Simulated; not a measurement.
# Tl4F6C2, RPBE: a self-consistent calculation at fixed positions

Program: an electronic-structure code (development build), plane waves with its own PAW datasets. The cell is a known structure type with other elements put in, at an estimated volume, with no exact symmetry. It was generated, and needn't be a real material.

## Input

Lengths are in Å, energies in eV and positions fractional. Keys for the starting density, mixing and convergence are left out.

```yaml
crystal:
  lattice:
    - [0.02310325, 5.36994107, -0.00706503]
    - [6.2279202, -2.6580096, -0.10829161]
    - [-2.14559768, 2.68352571, -6.14640749]
  atoms:
    - { symbol: Tl, position: [0.056359, 0.82081, 0.720005] }
    - { symbol: Tl, position: [0.937398, 0.183025, 0.306146] }
    - { symbol: Tl, position: [0.368609, 0.455326, 0.73695] }
    - { symbol: Tl, position: [0.606788, 0.536257, 0.272826] }
    - { symbol: F, position: [0.363437, 0.205547, 0.998657] }
    - { symbol: F, position: [0.188028, 0.819069, 0.009807] }
    - { symbol: F, position: [0.61893, 0.792974, 0.010937] }
    - { symbol: F, position: [0.838505, 0.193024, 0.956153] }
    - { symbol: F, position: [0.682637, 0.006444, 0.660033] }
    - { symbol: F, position: [0.343188, 0.000166, 0.328181] }
    - { symbol: C, position: [0.60283, 0.113744, 0.895924] }
    - { symbol: C, position: [0.392073, 0.859732, 0.090297] }
kpoints:
  mp_grid: { grid: [4, 3, 3], shift: [0.0, 0.0, 0.0] }
magnetization:
  spin_polarized: false
scf:
  occupations: { method: fermi_dirac }
  lower_state_search: "off"
hamiltonian:
  pseudopotentials: { kind: paw }
  xc: rpbe
basis:
  ecutwfc: 420
```

## Result

- Free energy: -51187.5487 eV per cell, -4265.6291 eV per atom (its zero depends on the PAW datasets)
- Energy extrapolated to zero smearing: -51187.4733 eV per cell
- Valence electrons: 102
- k-points at the start of the run: 19
- Spin: not polarised

Electrons near each atom are the smooth valence density's integral over a sphere (radii in Å: Tl 1.40, F 0.96, C 1.06). The spheres may overlap, only waves up to 11 Å⁻¹ are summed, and the values aren't ionic charges.

| Atom | Electrons |
|---|---|
| Tl 1 | 11.26 |
| Tl 2 | 11.23 |
| Tl 3 | 11.25 |
| Tl 4 | 11.24 |
| F 5 | 6.78 |
| F 6 | 6.93 |
| F 7 | 6.92 |
| F 8 | 6.88 |
| F 9 | 6.74 |
| F 10 | 6.70 |
| C 11 | 4.79 |
| C 12 | 5.24 |

Long-wave Fourier components of the smooth valence density, as its integral over the cell times exp(-iG·r), in electrons:

| h k l | d, Å | Re | Im |
|---|---|---|---|
| 0 0 1 | 6.181 | 16.3 | 1.50 |
| 0 1 0 | 5.924 | 14.2 | -0.71 |
| 0 1 -1 | 5.164 | 12.8 | 1.02 |
| 1 0 0 | 4.776 | -9.83 | -1.39 |
| 1 -1 1 | 4.753 | -6.09 | -1.30 |
| 1 0 1 | 4.373 | -0.43 | 0.31 |
| 1 -1 0 | 4.344 | 3.90 | 2.27 |
| 0 1 1 | 3.731 | -1.25 | 2.43 |
| 1 0 -1 | 3.376 | -10.1 | -5.23 |
| 1 -1 2 | 3.373 | -13.2 | -0.25 |
| 1 1 0 | 3.303 | 14.5 | -0.47 |
| 1 -2 1 | 3.275 | 10.8 | -1.19 |
| 0 1 -2 | 3.180 | -1.77 | -0.24 |
| 0 0 2 | 3.090 | -8.92 | 4.06 |

This state isn't known to be the ground state.
